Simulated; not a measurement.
# Sb2Na2Ti2O, r2SCAN: a self-consistent calculation at fixed positions

Program: an electronic-structure code (development build), plane waves with its own PAW datasets. The cell is strained, with displaced atoms. It was generated, and needn't be a real material.

## Input

Lengths are in Å, energies in eV and positions fractional. Keys for the starting density, mixing and convergence are left out.

```yaml
crystal:
  lattice:
    - [0.091434, 4.156983, 0.073584]
    - [4.15968, 0.091434, -0.006255]
    - [2.138028, 1.977505, -8.254543]
  atoms:
    - { symbol: Sb, position: [0.119494, 0.137766, 0.738707], spin: 0.0 }
    - { symbol: Sb, position: [0.928446, 0.854239, 0.248059], spin: 0.0 }
    - { symbol: Na, position: [0.322528, 0.34784, 0.382938], spin: 0.0 }
    - { symbol: Na, position: [0.687233, 0.673721, 0.622893], spin: 0.0 }
    - { symbol: Ti, position: [0.495552, 0.977561, 0.003402], spin: 1.0 }
    - { symbol: Ti, position: [0.968001, 0.500175, 0.028325], spin: 1.0 }
    - { symbol: O, position: [0.516415, 0.447671, 0.998371], spin: 0.0 }
kpoints:
  mp_grid: { grid: [5, 5, 2], shift: [0.0, 0.0, 0.0] }
magnetization:
  spin_polarized: true
scf:
  occupations: { method: fermi_dirac, width: 0.0347 }
hamiltonian:
  pseudopotentials: { kind: paw }
  xc: r2scan
basis:
  ecutwfc: 500
```

## Result

- Free energy: -21558.0143 eV per cell, -3079.7163 eV per atom (its zero depends on the PAW datasets)
- Energy extrapolated to zero smearing: -21558.0109 eV per cell
- Valence electrons: 78
- k-points at the start of the run: 26
- Spin: collinear
- Total spin moment of the cell: about 1.8 μB

Electrons near each atom are the smooth valence density's integral over a sphere (radii in Å: Sb 1.40, Na 1.40, Ti 1.40, O 0.95). The spheres may overlap, only waves up to 11 Å⁻¹ are summed, and the values aren't ionic charges. The spin moments are the program's own, from other spheres that don't overlap.

| Atom | Electrons | Spin moment, μB |
|---|---|---|
| Sb 1 | 13.21 | -0.04 |
| Sb 2 | 13.37 | -0.03 |
| Na 3 | 8.34 | 0.00 |
| Na 4 | 8.32 | 0.00 |
| Ti 5 | 11.02 | 0.53 |
| Ti 6 | 11.01 | 0.57 |
| O 7 | 5.76 | -0.01 |

Long-wave Fourier components of the smooth valence density, as its integral over the cell times exp(-iG·r), in electrons:

| h k l | d, Å | Re | Im |
|---|---|---|---|
| 0 0 1 | 8.284 | 14.5 | -1.91 |
| 0 0 2 | 4.142 | 1.06 | -5.31 |
| 1 0 0 | 4.062 | 6.77 | -0.48 |
| 0 1 1 | 4.036 | 8.98 | 2.33 |
| 0 1 0 | 4.028 | 1.30 | 0.53 |
| 1 0 1 | 3.994 | 1.97 | -0.47 |
| 1 0 -1 | 3.377 | -3.75 | 5.19 |
| 0 1 2 | 3.328 | -5.61 | -0.71 |
| 0 1 -1 | 3.314 | -6.52 | -1.95 |
| 1 0 2 | 3.264 | -8.92 | -0.43 |
| 1 1 1 | 3.005 | 20.5 | -3.16 |
| 1 -1 0 | 2.875 | 19.3 | -4.92 |
| 1 1 0 | 2.845 | -15.4 | -1.00 |
| 1 1 2 | 2.804 | -22.8 | 2.86 |

This state isn't known to be the ground state.
